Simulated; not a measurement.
# In8Li4Nb4, a composed functional: a self-consistent calculation at fixed positions

Program: an electronic-structure code (development build), plane waves with its own PAW datasets. The cell is a known structure type with other elements put in, at an estimated volume. It was generated, and needn't be a real material.

## Input

Lengths are in Å, energies in eV and positions fractional. Keys for the starting density, mixing and convergence are left out.

```yaml
crystal:
  lattice:
    - [3.49203235, 6.04837806, 0.0]
    - [-1.74601617, 3.02418903, 0.0]
    - [0.0, 0.0, 13.52363403]
  atoms:
    - { symbol: In, position: [0.16665, 0.3334, 0.128] }
    - { symbol: In, position: [0.66665, 0.3334, 0.128] }
    - { symbol: In, position: [0.3333, 0.6667, 0.628] }
    - { symbol: In, position: [0.8333, 0.6667, 0.628] }
    - { symbol: In, position: [0.16665, 0.3334, 0.372] }
    - { symbol: In, position: [0.66665, 0.3334, 0.372] }
    - { symbol: In, position: [0.33335, 0.6667, 0.872] }
    - { symbol: In, position: [0.83335, 0.6667, 0.872] }
    - { symbol: Li, position: [0.0, 0.0, 0.0] }
    - { symbol: Li, position: [0.5, 0.0, 0.0] }
    - { symbol: Li, position: [0.0, 0.0, 0.5] }
    - { symbol: Li, position: [0.5, 0.0, 0.5] }
    - { symbol: Nb, position: [0.0, 0.0, 0.25] }
    - { symbol: Nb, position: [0.5, 0.0, 0.25] }
    - { symbol: Nb, position: [0.0, 0.0, 0.75] }
    - { symbol: Nb, position: [0.5, 0.0, 0.75] }
kpoints:
  mp_grid: { grid: [3, 6, 2], shift: [0.5, 0.0, 0.0] }
magnetization:
  spin_polarized: false
scf:
  occupations: { method: fermi_dirac }
hamiltonian:
  pseudopotentials: { kind: paw }
  xc:
    exchange: { pbe: { weight: 1.0, kappa: 0.595, mu: 0.1233 } }
    correlation: { lda: 1.0 }
basis:
  ecutwfc: 420
```

## Result

- Free energy: -63492.1977 eV per cell, -3968.2624 eV per atom (its zero depends on the PAW datasets)
- Energy extrapolated to zero smearing: -63491.9532 eV per cell
- Valence electrons: 168
- k-points at the start of the run: 20
- Spin: not polarised

Electrons near each atom are the smooth valence density's integral over a sphere (radii in Å: In 1.40, Li 1.40, Nb 1.40). The spheres may overlap, only waves up to 11 Å⁻¹ are summed, and the values aren't ionic charges.

| Atom | Electrons |
|---|---|
| In 1 | 11.87 |
| In 2 | 11.87 |
| In 3 | 11.87 |
| In 4 | 11.87 |
| In 5 | 11.87 |
| In 6 | 11.87 |
| In 7 | 11.87 |
| In 8 | 11.87 |
| Li 9 | 3.01 |
| Li 10 | 3.01 |
| Li 11 | 3.01 |
| Li 12 | 3.01 |
| Nb 13 | 11.71 |
| Nb 14 | 11.71 |
| Nb 15 | 11.71 |
| Nb 16 | 11.71 |

Long-wave Fourier components of the smooth valence density, as its integral over the cell times exp(-iG·r), in electrons:

| h k l | d, Å | Re | Im |
|---|---|---|---|
| 0 0 2 | 6.762 | -38.2 | 0.00 |
| 0 0 4 | 3.381 | -27.8 | 0.00 |
| 2 1 0 | 3.024 | 4.70 | 0.00 |
| 2 0 0 | 3.024 | 4.69 | 0.00 |
| 0 1 0 | 3.024 | 4.69 | 0.01 |
| 2 1 1 | 2.951 | 37.1 | 0.00 |
| 2 1 -1 | 2.951 | -37.1 | 0.01 |
| 2 0 1 | 2.951 | -37.1 | 0.00 |
| 2 0 -1 | 2.951 | 37.1 | 0.01 |
| 0 1 1 | 2.951 | -37.1 | 0.01 |
| 0 1 -1 | 2.951 | 37.1 | -0.01 |
| 2 1 2 | 2.761 | -16.5 | -0.01 |
| 2 1 -2 | 2.761 | -16.5 | 0.01 |
| 2 0 2 | 2.761 | -16.5 | 0.01 |

This state isn't known to be the ground state.
